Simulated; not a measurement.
# Sn2Lu2Bi2, PBE: a self-consistent calculation at fixed positions

Program: an electronic-structure code (development build), plane waves with its own PAW datasets. The cell is a known structure type with other elements put in, then strained and with its atoms displaced. It was generated, and needn't be a real material.

## Input

Lengths are in Å, energies in eV and positions fractional. Keys for the starting density, mixing and convergence are left out.

```yaml
crystal:
  lattice:
    - [4.981436, -0.092666, 0.060096]
    - [-2.570969, 4.367752, -0.060579]
    - [0.093769, -0.055007, 7.622398]
  atoms:
    - { symbol: Sn, position: [0.326465, 0.670221, 0.305892] }
    - { symbol: Sn, position: [0.644287, 0.301922, 0.779098] }
    - { symbol: Lu, position: [0.000254, 0.982947, 0.990132] }
    - { symbol: Lu, position: [0.049082, 0.029796, 0.506883] }
    - { symbol: Bi, position: [0.355965, 0.65417, 0.684269] }
    - { symbol: Bi, position: [0.654766, 0.320421, 0.192524] }
kpoints:
  mp_grid: { grid: [4, 4, 3], shift: [0.5, 0.5, 0.0] }
magnetization:
  spin_polarized: false
scf:
  occupations: { method: fermi_dirac }
  lower_state_search: "off"
hamiltonian:
  pseudopotentials: { kind: paw }
  xc: pbe
basis:
  ecutwfc: 420
```

## Result

- Free energy: -66305.9171 eV per cell, -11050.9862 eV per atom (its zero depends on the PAW datasets)
- Energy extrapolated to zero smearing: -66305.8324 eV per cell
- Valence electrons: 108
- k-points at the start of the run: 24
- Spin: not polarised

Electrons near each atom are the smooth valence density's integral over a sphere (radii in Å: Sn 1.40, Lu 1.40, Bi 1.40). The spheres may overlap, only waves up to 11 Å⁻¹ are summed, and the values aren't ionic charges.

| Atom | Electrons |
|---|---|
| Sn 1 | 12.35 |
| Sn 2 | 12.35 |
| Lu 3 | 22.77 |
| Lu 4 | 22.84 |
| Bi 5 | 13.02 |
| Bi 6 | 12.95 |

Long-wave Fourier components of the smooth valence density, as its integral over the cell times exp(-iG·r), in electrons:

| h k l | d, Å | Re | Im |
|---|---|---|---|
| 0 0 1 | 7.620 | -2.73 | 2.75 |
| 1 -1 0 | 4.383 | 20.2 | -3.76 |
| 0 1 0 | 4.319 | 21.0 | -3.23 |
| 1 0 0 | 4.246 | 15.6 | -6.79 |
| 1 -1 1 | 3.846 | -0.38 | -6.98 |
| 0 0 2 | 3.810 | 7.78 | -3.21 |
| 0 1 -1 | 3.780 | 0.55 | -7.46 |
| 1 -1 -1 | 3.754 | 0.92 | -14.4 |
| 0 1 1 | 3.736 | 3.40 | -3.04 |
| 1 0 1 | 3.731 | 1.00 | 15.9 |
| 1 0 -1 | 3.687 | 2.52 | 15.9 |
| 1 -1 2 | 2.916 | 44.3 | -2.27 |
| 0 1 -2 | 2.877 | 45.5 | -1.31 |
| 1 0 2 | 2.855 | 47.3 | -3.36 |

This state isn't known to be the ground state.
